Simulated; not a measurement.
# TiO3Y, r2SCAN: a self-consistent calculation at fixed positions

Program: an electronic-structure code (development build), plane waves with its own PAW datasets. The cell is a known structure type with other elements put in, at an estimated volume. It was generated, and needn't be a real material.

## Input

Lengths are in Å, energies in eV and positions fractional. Keys for the starting density, mixing and convergence are left out.

```yaml
crystal:
  lattice:
    - [4.09040513, 0.0, 0.0]
    - [0.0, 4.09040513, 0.0]
    - [0.0, 0.0, 4.09040513]
  atoms:
    - { symbol: Ti, position: [0.0, 0.0, 0.0], spin: 1.0 }
    - { symbol: O, position: [0.5, 0.0, 0.0] }
    - { symbol: O, position: [0.0, 0.5, 0.0] }
    - { symbol: O, position: [0.0, 0.0, 0.5] }
    - { symbol: "Y", position: [0.5, 0.5, 0.5] }
kpoints:
  mp_grid: { grid: [5, 5, 5], shift: [0.5, 0.5, 0.5] }
magnetization:
  spin_polarized: true
scf:
  occupations: { method: fermi_dirac, width: 0.016 }
hamiltonian:
  pseudopotentials: { kind: paw }
  xc: r2scan
basis:
  ecutwfc: 500
```

## Result

- Free energy: -8077.3370 eV per cell, -1615.4674 eV per atom (its zero depends on the PAW datasets)
- Energy extrapolated to zero smearing: -8077.3363 eV per cell
- Valence electrons: 41
- k-points at the start of the run: 10
- Spin: collinear
- Total spin moment of the cell: about 0.2 μB

Electrons near each atom are the smooth valence density's integral over a sphere (radii in Å: Ti 1.40, O 0.95, Y 1.40). The spheres may overlap, only waves up to 11 Å⁻¹ are summed, and the values aren't ionic charges. The spin moments are the program's own, from other spheres that don't overlap.

| Atom | Electrons | Spin moment, μB |
|---|---|---|
| Ti 1 | 11.45 | 0.08 |
| O 2 | 5.68 | 0.00 |
| O 3 | 5.68 | 0.00 |
| O 4 | 5.68 | 0.00 |
| Y 5 | 8.48 | 0.05 |

Long-wave Fourier components of the smooth valence density, as the integral over the cell of the density times exp(-iG·r), in electrons:

| h k l | d, Å | Re | Im |
|---|---|---|---|
| 0 0 1 | 4.090 | 7.22 | 0.00 |
| 0 1 0 | 4.090 | 7.22 | 0.00 |
| 1 0 0 | 4.090 | 7.22 | 0.00 |
| 0 1 1 | 2.892 | 7.49 | 0.00 |
| 0 1 -1 | 2.892 | 7.49 | 0.00 |
| 1 0 1 | 2.892 | 7.49 | 0.00 |
| 1 0 -1 | 2.892 | 7.49 | 0.00 |
| 1 1 0 | 2.892 | 7.49 | 0.00 |
| 1 -1 0 | 2.892 | 7.49 | 0.00 |
| 1 1 1 | 2.362 | -9.13 | 0.00 |
| 1 1 -1 | 2.362 | -9.13 | 0.00 |
| 1 -1 1 | 2.362 | -9.13 | 0.00 |
| 1 -1 -1 | 2.362 | -9.13 | 0.00 |
| 0 0 2 | 2.045 | 17.2 | 0.00 |

This state isn't known to be the ground state.
